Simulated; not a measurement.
# CsAs, a composed functional: a self-consistent calculation at fixed positions

Program: an electronic-structure code (development build), plane waves with its own PAW datasets. The cell is a known structure type with other elements put in, at an estimated volume. It was generated, and needn't be a real material.

## Input

Lengths are in Å, energies in eV and positions fractional. Keys for the starting density, mixing and convergence are left out.

```yaml
crystal:
  lattice:
    - [0.0, 3.280201, 3.280201]
    - [3.280201, 0.0, 3.280201]
    - [3.280201, 3.280201, 0.0]
  atoms:
    - { symbol: Cs, position: [0.0, 0.0, 0.0] }
    - { symbol: As, position: [0.5, 0.5, 0.5] }
kpoints:
  mp_grid: { grid: [5, 5, 5], shift: [0.0, 0.0, 0.0] }
magnetization:
  spin_polarized: false
scf:
  occupations: { method: tetrahedron }
  lower_state_search: "off"
hamiltonian:
  pseudopotentials: { kind: paw }
  xc: { exchange: r2scan, correlation: pbe }
basis:
  ecutwfc: 500
```

## Result

- Free energy: -10547.8066 eV per cell, -5273.9033 eV per atom (its zero depends on the PAW datasets)
- Valence electrons: 24
- k-points at the start of the run: 10
- Spin: not polarised

Electrons near each atom are the smooth valence density's integral over a sphere (radii in Å: Cs 1.40, As 1.40). The spheres may overlap, only waves up to 11 Å⁻¹ are summed, and the values aren't ionic charges.

| Atom | Electrons |
|---|---|
| Cs 1 | 6.70 |
| As 2 | 13.83 |

Long-wave Fourier components of the smooth valence density, as its integral over the cell times exp(-iG·r), in electrons:

| h k l | d, Å | Re | Im |
|---|---|---|---|
| 0 0 1 | 3.788 | -7.15 | 0.00 |
| 0 1 0 | 3.788 | -7.15 | 0.00 |
| 1 0 0 | 3.788 | -7.15 | 0.00 |
| 1 1 1 | 3.788 | -7.15 | 0.00 |
| 0 1 1 | 3.280 | 14.2 | 0.00 |
| 1 0 1 | 3.280 | 14.2 | 0.00 |
| 1 1 0 | 3.280 | 14.2 | 0.00 |
| 0 1 -1 | 2.320 | 9.56 | 0.00 |
| 1 0 -1 | 2.320 | 9.56 | 0.00 |
| 1 1 2 | 2.320 | 9.56 | 0.00 |
| 1 -1 0 | 2.320 | 9.56 | 0.00 |
| 1 2 1 | 2.320 | 9.56 | 0.00 |
| 2 1 1 | 2.320 | 9.56 | 0.00 |
| 0 1 2 | 1.978 | -6.48 | 0.00 |

This state isn't known to be the ground state.
